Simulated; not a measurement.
# FeO3La, PBE +U with spin-orbit coupling: a self-consistent calculation at fixed positions

Program: an electronic-structure code (development build), plane waves with its own PAW datasets. The cell is strained, with displaced atoms. It was generated, and needn't be a real material.

## Input

Lengths are in Å, energies in eV and positions fractional. Keys for the starting density, mixing and convergence are left out.

```yaml
crystal:
  lattice:
    - [3.913613, 0.085894, -0.059984]
    - [0.085894, 3.879559, -0.019856]
    - [-0.059984, -0.019856, 4.052073]
  atoms:
    - { symbol: Fe, position: [0.443209, 0.452579, 0.526201], spin: 4, spin_axis: [-0.0148, -0.0049, 0.99988] }
    - { symbol: O, position: [0.476199, 0.608813, 0.998804] }
    - { symbol: O, position: [0.981887, 0.468186, 0.490299] }
    - { symbol: O, position: [0.546822, 0.979461, 0.465118] }
    - { symbol: La, position: [0.979129, 0.912459, 0.991197] }
kpoints:
  mp_grid: { grid: [5, 5, 5], shift: [0.0, 0.5, 0.0] }
magnetization:
  noncollinear: true
  spin_orbit: true
scf:
  occupations: { method: fermi_dirac, width: 0.0417 }
hamiltonian:
  pseudopotentials: { kind: paw_fr }
  xc: pbe
  hubbard:
    projectors: all-electron-ortho-atomic
    sites: [{ species: Fe, l: d, u_eff: 2.61 }]
basis:
  ecutwfc: 420
```

## Result

- Free energy: -12440.2722 eV per cell, -2488.0544 eV per atom (its zero depends on the PAW datasets)
- Energy extrapolated to zero smearing: -12440.2700 eV per cell
- Valence electrons: 45
- k-points at the start of the run: 125
- Spin: spinor wavefunctions
- Total spin moment of the cell: about (-4.9, -0.2, 0.6) μB

Electrons near each atom are the smooth valence density's integral over a sphere (radii in Å: Fe 1.40, O 0.95, La 1.40). The spheres may overlap, only waves up to 11 Å⁻¹ are summed, and the values aren't ionic charges. The spin moments are the program's own, under a smooth weight round each atom that overlaps its neighbours', so an atom can show some of a neighbour's spin and they needn't add up to the total.

| Atom | Electrons | Spin moment (x, y, z), μB |
|---|---|---|
| Fe 1 | 16.20 | -3.85, -0.17, 0.51 |
| O 2 | 5.74 | -0.40, -0.02, 0.05 |
| O 3 | 5.73 | -0.64, -0.03, 0.09 |
| O 4 | 5.70 | -0.59, -0.02, 0.08 |
| La 5 | 8.27 | -0.02, 0.00, 0.00 |

Eigenvalues of the Hubbard occupation matrices (spin and orbital together):

- Fe 1 3d: 0.13 0.16 0.17 0.25 0.28 0.98 0.99 0.99 1.00 1.00

Long-wave Fourier components of the smooth valence density, as the integral over the cell of the density times exp(-iG·r), in electrons:

| h k l | d, Å | Re | Im |
|---|---|---|---|
| 0 0 1 | 4.051 | -11.8 | 1.02 |
| 1 0 0 | 3.909 | -11.0 | -2.35 |
| 0 1 0 | 3.877 | -11.0 | 2.23 |
| 1 0 -1 | 2.856 | 8.21 | 2.73 |
| 1 1 0 | 2.815 | 6.72 | 6.08 |
| 0 1 -1 | 2.813 | 9.50 | 10.4 |
| 0 1 1 | 2.788 | 10.3 | 5.83 |
| 1 0 1 | 2.772 | 9.74 | 0.96 |
| 1 -1 0 | 2.694 | 8.32 | 4.49 |
| 1 1 -1 | 2.343 | 5.62 | -7.99 |
| 1 1 1 | 2.282 | 3.46 | -3.23 |
| 1 -1 -1 | 2.258 | 1.65 | -3.07 |
| 1 -1 1 | 2.229 | 2.03 | 2.05 |
| 0 0 2 | 2.025 | 18.5 | -0.86 |

This state isn't known to be the ground state.
